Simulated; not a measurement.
# F6KAgCs2, r2SCAN: a self-consistent calculation at fixed positions

Program: an electronic-structure code (development build), plane waves with its own PAW datasets. The cell is strained, with displaced atoms. It was generated, and needn't be a real material.

## Input

Lengths are in Å, energies in eV and positions fractional. Keys for the starting density, mixing and convergence are left out.

```yaml
crystal:
  lattice:
    - [-0.038002, 4.999579, 4.926634]
    - [4.645258, 0.257635, 4.630997]
    - [4.686416, 4.745099, 0.216477]
  atoms:
    - { symbol: F, position: [0.784817, 0.262287, 0.192213] }
    - { symbol: F, position: [0.201622, 0.757767, 0.253693] }
    - { symbol: F, position: [0.247021, 0.766214, 0.758964] }
    - { symbol: F, position: [0.759252, 0.248751, 0.751536] }
    - { symbol: F, position: [0.210669, 0.231669, 0.801552] }
    - { symbol: F, position: [0.766427, 0.753295, 0.238417] }
    - { symbol: K, position: [0.474136, 0.510876, 0.508803] }
    - { symbol: Ag, position: [0.025926, 0.996805, 0.960329] }
    - { symbol: Cs, position: [0.243104, 0.244649, 0.244389] }
    - { symbol: Cs, position: [0.752595, 0.729609, 0.732541] }
kpoints:
  mp_grid: { grid: [3, 4, 4], shift: [0.5, 0.5, 0.5] }
magnetization:
  spin_polarized: false
scf:
  occupations: { method: fermi_dirac }
  lower_state_search: "off"
hamiltonian:
  pseudopotentials: { kind: paw }
  xc: r2scan
basis:
  ecutwfc: 500
```

## Result

- Free energy: -25381.6277 eV per cell, -2538.1628 eV per atom (its zero depends on the PAW datasets)
- Energy extrapolated to zero smearing: -25381.4999 eV per cell
- Valence electrons: 88
- k-points at the start of the run: 24
- Spin: not polarised

Electrons near each atom are the smooth valence density's integral over a sphere (radii in Å: F 0.96, K 1.40, Ag 1.40, Cs 1.40). The spheres may overlap, only waves up to 11 Å⁻¹ are summed, and the values aren't ionic charges.

| Atom | Electrons |
|---|---|
| F 1 | 6.62 |
| F 2 | 6.65 |
| F 3 | 6.69 |
| F 4 | 6.65 |
| F 5 | 6.68 |
| F 6 | 6.63 |
| K 7 | 7.91 |
| Ag 8 | 17.88 |
| Cs 9 | 6.68 |
| Cs 10 | 6.68 |

Long-wave Fourier components of the smooth valence density, as the integral over the cell of the density times exp(-iG·r), in electrons:

| h k l | d, Å | Re | Im |
|---|---|---|---|
| 1 0 0 | 5.647 | 15.7 | -3.40 |
| 1 1 1 | 5.587 | 13.6 | 1.68 |
| 0 0 1 | 5.256 | 13.3 | 4.33 |
| 0 1 0 | 5.194 | 9.82 | 0.79 |
| 1 0 1 | 4.722 | 24.3 | -0.25 |
| 0 1 1 | 4.684 | 24.0 | -0.67 |
| 1 1 0 | 4.649 | 24.1 | -5.19 |
| 2 1 1 | 3.509 | 16.1 | -2.93 |
| 1 1 2 | 3.329 | 13.9 | 2.65 |
| 1 0 -1 | 3.328 | 14.8 | -2.31 |
| 1 -1 0 | 3.322 | 14.3 | -2.85 |
| 1 2 1 | 3.272 | 13.9 | 4.95 |
| 0 1 -1 | 3.147 | 13.0 | -7.44 |
| 2 0 1 | 2.934 | 5.55 | -3.14 |

This state isn't known to be the ground state.
